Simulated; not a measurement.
# Hf14, a composed functional: a self-consistent calculation at fixed positions

Program: an electronic-structure code (development build), plane waves with its own PAW datasets. The cell is a slab in vacuum. It was generated, and needn't be a real material.

## Input

Lengths are in Å, energies in eV and positions fractional. Keys for the starting density, mixing and convergence are left out.

```yaml
crystal:
  lattice:
    - [3.052724, 0.0, 0.0]
    - [-1.031777, -2.876549, 0.0]
    - [0.0, 0.0, 49.54481032]
  atoms:
    - { symbol: Hf, position: [0.804623, 0.732491, 0.17156186] }
    - { symbol: Hf, position: [0.29723, 0.304481, 0.2199077] }
    - { symbol: Hf, position: [0.783794, 0.697574, 0.27177866] }
    - { symbol: Hf, position: [0.148639, 0.187767, 0.32167138] }
    - { symbol: Hf, position: [0.760059, 0.697567, 0.37166831] }
    - { symbol: Hf, position: [0.18168, 0.180461, 0.42300914] }
    - { symbol: Hf, position: [0.704282, 0.611889, 0.47094356] }
    - { symbol: Hf, position: [0.146426, 0.089711, 0.52625356] }
    - { symbol: Hf, position: [0.693404, 0.577941, 0.57517121] }
    - { symbol: Hf, position: [0.224021, 0.017201, 0.6266235] }
    - { symbol: Hf, position: [0.74975, 0.552241, 0.67024531] }
    - { symbol: Hf, position: [0.12156, 0.117056, 0.72125537] }
    - { symbol: Hf, position: [0.77537, 0.551327, 0.77932294] }
    - { symbol: Hf, position: [0.144239, 0.971338, 0.82843814] }
kpoints:
  mp_grid: { grid: [6, 6, 1], shift: [0.5, 0.5, 0.0] }
magnetization:
  spin_polarized: false
scf:
  occupations: { method: fermi_dirac, width: 0.0202 }
  lower_state_search: "off"
hamiltonian:
  pseudopotentials: { kind: paw }
  xc:
    exchange: { pbe: { weight: 1.0, kappa: 0.999, mu: 0.2529 } }
    correlation: { pbe: { weight: 1.0, beta: 0.0799 } }
efield:
  axis: 3
  dipole_correction: true
basis:
  ecutwfc: 420
```

## Result

- Free energy: -220720.6277 eV per cell, -15765.7591 eV per atom (its zero depends on the PAW datasets)
- Energy extrapolated to zero smearing: -220720.6107 eV per cell
- Valence electrons: 364
- k-points at the start of the run: 18
- Spin: not polarised

Electrons near each atom are the smooth valence density's integral over a sphere (radii in Å: Hf 1.40). The spheres may overlap, only waves up to 11 Å⁻¹ are summed, and the values aren't ionic charges.

| Atom | Electrons |
|---|---|
| Hf 1 | 23.98 |
| Hf 2 | 24.05 |
| Hf 3 | 24.03 |
| Hf 4 | 24.07 |
| Hf 5 | 24.04 |
| Hf 6 | 24.08 |
| Hf 7 | 24.03 |
| Hf 8 | 24.01 |
| Hf 9 | 24.05 |
| Hf 10 | 24.19 |
| Hf 11 | 24.19 |
| Hf 12 | 23.94 |
| Hf 13 | 23.98 |
| Hf 14 | 23.97 |

Long-wave Fourier components of the smooth valence density, as its integral over the cell times exp(-iG·r), in electrons:

| h k l | d, Å | Re | Im |
|---|---|---|---|
| 0 0 1 | 49.545 | -131 | -1.67 |
| 0 0 2 | 24.772 | -78.8 | -2.72 |
| 0 0 3 | 16.515 | -17.7 | 4.52 |
| 0 0 4 | 12.386 | 13.0 | 2.15 |
| 0 0 5 | 9.909 | 38.4 | -7.29 |
| 0 0 6 | 8.258 | 27.0 | 2.95 |
| 0 0 7 | 7.078 | -5.31 | 3.65 |
| 0 0 8 | 6.193 | -32.9 | -4.04 |
| 0 0 9 | 5.505 | -11.7 | 1.13 |
| 0 0 10 | 4.955 | -8.71 | -0.88 |
| 0 0 11 | 4.504 | 27.0 | 0.84 |
| 0 0 12 | 4.129 | 7.20 | 3.84 |
| 0 0 13 | 3.811 | 8.08 | -6.31 |
| 0 0 14 | 3.539 | 4.80 | -4.44 |

This state isn't known to be the ground state.
